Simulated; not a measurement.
# ZnYb, r2SCAN: a self-consistent calculation at fixed positions

Program: an electronic-structure code (development build), plane waves with its own PAW datasets. The cell is a known structure type with other elements put in, then strained and with its atoms displaced. It was generated, and needn't be a real material.

## Input

Lengths are in Å, energies in eV and positions fractional. Keys for the starting density, mixing and convergence are left out.

```yaml
crystal:
  lattice:
    - [3.524507, 0.004011, 0.006527]
    - [0.004011, 3.522878, -0.002849]
    - [0.006527, -0.002849, 3.505429]
  atoms:
    - { symbol: Zn, position: [0.59929, 0.495532, 0.540445] }
    - { symbol: Yb, position: [0.0494, 0.968998, 0.927726] }
kpoints:
  mp_grid: { grid: [5, 5, 5], shift: [0.0, 0.5, 0.5] }
magnetization:
  spin_polarized: false
scf:
  occupations: { method: fermi_dirac }
  lower_state_search: "off"
hamiltonian:
  pseudopotentials: { kind: paw }
  xc: r2scan
basis:
  ecutwfc: 500
```

## Result

- Free energy: -17131.9091 eV per cell, -8565.9545 eV per atom (its zero depends on the PAW datasets)
- Energy extrapolated to zero smearing: -17131.8628 eV per cell
- Valence electrons: 36
- k-points at the start of the run: 63
- Spin: not polarised

Electrons near each atom are the smooth valence density's integral over a sphere (radii in Å: Zn 1.40, Yb 1.40). The spheres may overlap, only waves up to 11 Å⁻¹ are summed, and the values aren't ionic charges.

| Atom | Electrons |
|---|---|
| Zn 1 | 11.34 |
| Yb 2 | 22.10 |

Long-wave Fourier components of the smooth valence density, as its integral over the cell times exp(-iG·r), in electrons:

| h k l | d, Å | Re | Im |
|---|---|---|---|
| 1 0 0 | 3.525 | 9.56 | -0.06 |
| 0 1 0 | 3.523 | 8.34 | 3.22 |
| 0 0 1 | 3.505 | 7.14 | 10.2 |
| 1 1 0 | 2.494 | 20.6 | -5.89 |
| 1 0 1 | 2.490 | 19.1 | -3.70 |
| 1 -1 0 | 2.489 | 18.6 | -11.6 |
| 0 1 -1 | 2.487 | 21.2 | -1.62 |
| 0 1 1 | 2.483 | 18.8 | 7.05 |
| 1 0 -1 | 2.481 | 17.4 | -12.7 |
| 1 1 1 | 2.034 | 7.34 | 8.87 |
| 1 -1 1 | 2.033 | 8.27 | 4.41 |
| 1 1 -1 | 2.031 | 4.25 | -4.44 |
| 1 -1 -1 | 2.026 | 1.11 | -7.50 |
| 2 0 0 | 1.762 | 10.1 | -11.4 |

This state isn't known to be the ground state.
